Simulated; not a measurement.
# Sc2Cu2, PBE: a self-consistent calculation at fixed positions

Program: an electronic-structure code (development build), plane waves with its own PAW datasets. The cell is strained, with displaced atoms. It was generated, and needn't be a real material.

## Input

Lengths are in Å, energies in eV and positions fractional. Keys for the starting density, mixing and convergence are left out.

```yaml
crystal:
  lattice:
    - [6.504207, 0.004319, -0.008823]
    - [0.00216, 3.26993, 0.003234]
    - [-0.004411, 0.003234, 3.262892]
  atoms:
    - { symbol: Sc, position: [0.267462, 0.553504, 0.470376] }
    - { symbol: Sc, position: [0.731418, 0.505166, 0.471197] }
    - { symbol: Cu, position: [0.00681, 0.012043, 0.961537] }
    - { symbol: Cu, position: [0.509648, 0.982317, 0.022889] }
kpoints:
  mp_grid: { grid: [3, 6, 6], shift: [0.5, 0.0, 0.5] }
magnetization:
  spin_polarized: false
scf:
  occupations: { method: fermi_dirac }
  lower_state_search: "off"
hamiltonian:
  pseudopotentials: { kind: paw }
  xc: pbe
basis:
  ecutwfc: 420
```

## Result

- Free energy: -17522.8869 eV per cell, -4380.7217 eV per atom (its zero depends on the PAW datasets)
- Energy extrapolated to zero smearing: -17522.8379 eV per cell
- Valence electrons: 60
- k-points at the start of the run: 54
- Spin: not polarised

Electrons near each atom are the smooth valence density's integral over a sphere (radii in Å: Sc 1.40, Cu 1.40). The spheres may overlap, only waves up to 11 Å⁻¹ are summed, and the values aren't ionic charges.

| Atom | Electrons |
|---|---|
| Sc 1 | 9.57 |
| Sc 2 | 9.58 |
| Cu 3 | 18.44 |
| Cu 4 | 18.67 |

Long-wave Fourier components of the smooth valence density, as its integral over the cell times exp(-iG·r), in electrons:

| h k l | d, Å | Re | Im |
|---|---|---|---|
| 1 0 0 | 6.504 | -2.14 | 0.31 |
| 0 1 0 | 3.270 | 17.0 | 3.01 |
| 0 0 1 | 3.263 | 16.4 | -1.03 |
| 2 0 0 | 3.252 | 16.9 | -3.23 |
| 1 1 0 | 2.923 | 3.10 | -3.03 |
| 1 -1 0 | 2.920 | -0.24 | 2.86 |
| 1 0 -1 | 2.920 | 0.87 | -5.52 |
| 1 0 1 | 2.913 | 1.35 | 6.03 |
| 0 1 1 | 2.312 | 34.6 | 1.66 |
| 0 1 -1 | 2.307 | 33.0 | -4.19 |
| 2 1 0 | 2.307 | 33.8 | -3.72 |
| 2 0 -1 | 2.307 | 33.7 | -5.40 |
| 2 -1 0 | 2.304 | 34.2 | -1.18 |
| 2 0 1 | 2.300 | 33.7 | 0.44 |

This state isn't known to be the ground state.
